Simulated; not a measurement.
# Li2P2H4O4, r2SCAN: a self-consistent calculation at fixed positions

Program: an electronic-structure code (development build), plane waves with its own PAW datasets. The cell is disordered. It was generated, and needn't be a real material.

## Input

Lengths are in Å, energies in eV and positions fractional. Keys for the starting density, mixing and convergence are left out.

```yaml
crystal:
  lattice:
    - [5.031696, -0.212496, -0.138918]
    - [1.307738, 5.639701, 0.273234]
    - [1.988212, -0.306004, 5.503081]
  atoms:
    - { symbol: Li, position: [0.301478, 0.963722, 0.605777] }
    - { symbol: Li, position: [0.926015, 0.328184, 0.99413] }
    - { symbol: P, position: [0.298149, 0.91307, 0.108092] }
    - { symbol: P, position: [0.443048, 0.512414, 0.835593] }
    - { symbol: H, position: [0.61591, 0.074394, 0.165723] }
    - { symbol: H, position: [0.899698, 0.233198, 0.599567] }
    - { symbol: H, position: [0.086706, 0.630365, 0.472839] }
    - { symbol: H, position: [0.781566, 0.471874, 0.4931] }
    - { symbol: O, position: [0.87769, 0.787499, 0.050028] }
    - { symbol: O, position: [0.205524, 0.314676, 0.31106] }
    - { symbol: O, position: [0.546867, 0.608264, 0.314865] }
    - { symbol: O, position: [0.822858, 0.017003, 0.384059] }
kpoints:
  mp_grid: { grid: [4, 3, 3], shift: [0.5, 0.5, 0.5] }
magnetization:
  spin_polarized: false
scf:
  occupations: { method: fermi_dirac }
  lower_state_search: "off"
hamiltonian:
  pseudopotentials: { kind: paw }
  xc: r2scan
total_charge: -1
basis:
  ecutwfc: 500
```

## Result

- Free energy: -4243.6407 eV per cell, -353.6367 eV per atom (its zero depends on the PAW datasets)
- Energy extrapolated to zero smearing: -4243.5337 eV per cell
- Valence electrons: 45
- k-points at the start of the run: 18
- Spin: not polarised

Electrons near each atom are the smooth valence density's integral over a sphere (radii in Å: Li 1.40, P 1.39, H 0.66, O 0.95). The spheres may overlap, only waves up to 11 Å⁻¹ are summed, and the values aren't ionic charges.

| Atom | Electrons |
|---|---|
| Li 1 | 2.34 |
| Li 2 | 2.39 |
| P 3 | 3.85 |
| P 4 | 3.94 |
| H 5 | 0.43 |
| H 6 | 0.45 |
| H 7 | 0.39 |
| H 8 | 0.43 |
| O 9 | 5.31 |
| O 10 | 5.32 |
| O 11 | 5.30 |
| O 12 | 5.34 |

Long-wave Fourier components of the smooth valence density, as its integral over the cell times exp(-iG·r), in electrons:

| h k l | d, Å | Re | Im |
|---|---|---|---|
| 0 1 0 | 5.697 | 0.29 | 3.06 |
| 0 0 1 | 5.560 | 0.05 | -13.7 |
| 1 0 0 | 4.712 | 0.75 | 1.13 |
| 1 0 1 | 4.309 | 3.58 | -0.35 |
| 0 1 1 | 4.006 | -0.79 | 3.53 |
| 1 1 0 | 3.978 | 0.87 | -0.52 |
| 0 1 -1 | 3.953 | -1.44 | 5.77 |
| 1 1 1 | 3.749 | -1.17 | 4.27 |
| 1 -1 0 | 3.361 | 9.79 | 5.73 |
| 1 -1 1 | 3.192 | 4.90 | -12.7 |
| 1 0 -1 | 3.148 | 1.03 | 1.59 |
| 1 1 -1 | 2.888 | -3.74 | -0.94 |
| 0 2 0 | 2.849 | 1.18 | 2.46 |
| 1 0 2 | 2.802 | 5.44 | 3.15 |

This state isn't known to be the ground state.
